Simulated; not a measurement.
# Sm2Si4Ru4, PBE: a self-consistent calculation at fixed positions

Program: an electronic-structure code (development build), plane waves with its own PAW datasets. The cell is a known structure type with other elements put in, then strained and with its atoms displaced. It was generated, and needn't be a real material.

## Input

Lengths are in Å, energies in eV and positions fractional. Keys for the starting density, mixing and convergence are left out.

```yaml
crystal:
  lattice:
    - [-3.557123, 5.072816, 0.06418]
    - [3.553797, 0.068664, 5.538265]
    - [3.54654, 5.065237, 0.066722]
  atoms:
    - { symbol: Sm, position: [0.258298, 0.520539, 0.20962] }
    - { symbol: Si, position: [0.554319, 0.524269, 0.555674] }
    - { symbol: Si, position: [0.937882, 0.521564, 0.924079] }
    - { symbol: Si, position: [0.297579, 0.984323, 0.329711] }
    - { symbol: Si, position: [0.68866, 0.00557, 0.66684] }
    - { symbol: Sm, position: [0.001524, 0.005828, 0.980704] }
    - { symbol: Ru, position: [0.883567, 0.790872, 0.632259] }
    - { symbol: Ru, position: [0.608741, 0.198108, 0.905316] }
    - { symbol: Ru, position: [0.359564, 0.75145, 0.633086] }
    - { symbol: Ru, position: [0.626314, 0.285104, 0.347341] }
kpoints:
  mp_grid: { grid: [4, 3, 4], shift: [0.0, 0.0, 0.0] }
magnetization:
  spin_polarized: false
scf:
  occupations: { method: fermi_dirac }
  lower_state_search: "off"
hamiltonian:
  pseudopotentials: { kind: paw }
  xc: pbe
basis:
  ecutwfc: 420
```

## Result

- Free energy: -42543.0993 eV per cell, -4254.3099 eV per atom (its zero depends on the PAW datasets)
- Energy extrapolated to zero smearing: -42542.2057 eV per cell
- Valence electrons: 112
- k-points at the start of the run: 26
- Spin: not polarised

Electrons near each atom are the smooth valence density's integral over a sphere (radii in Å: Sm 1.40, Si 1.40, Ru 1.40). The spheres may overlap, only waves up to 11 Å⁻¹ are summed, and the values aren't ionic charges.

| Atom | Electrons |
|---|---|
| Sm 1 | 13.59 |
| Si 2 | 3.62 |
| Si 3 | 4.06 |
| Si 4 | 4.17 |
| Si 5 | 4.23 |
| Sm 6 | 13.60 |
| Ru 7 | 15.61 |
| Ru 8 | 15.29 |
| Ru 9 | 15.63 |
| Ru 10 | 15.33 |

Long-wave Fourier components of the smooth valence density, as its integral over the cell times exp(-iG·r), in electrons:

| h k l | d, Å | Re | Im |
|---|---|---|---|
| 0 1 0 | 5.536 | 5.18 | 2.79 |
| 1 0 0 | 5.184 | -8.29 | 5.84 |
| 0 1 1 | 5.179 | -11.8 | -2.04 |
| 1 -1 0 | 5.123 | -8.10 | -6.35 |
| 0 0 1 | 5.113 | -1.71 | 7.84 |
| 1 0 1 | 5.068 | 0.35 | 4.38 |
| 1 1 1 | 3.787 | 7.76 | 1.89 |
| 1 -1 1 | 3.690 | 5.17 | 4.26 |
| 1 -1 -1 | 3.552 | 0.34 | 0.28 |
| 1 1 0 | 3.138 | 25.1 | 24.8 |
| 0 2 1 | 3.137 | 22.8 | -29.7 |
| 1 -2 0 | 3.097 | 24.2 | -22.1 |
| 0 1 -1 | 3.094 | 23.7 | -29.7 |
| 1 -2 -1 | 2.990 | 12.4 | -1.26 |

This state isn't known to be the ground state.
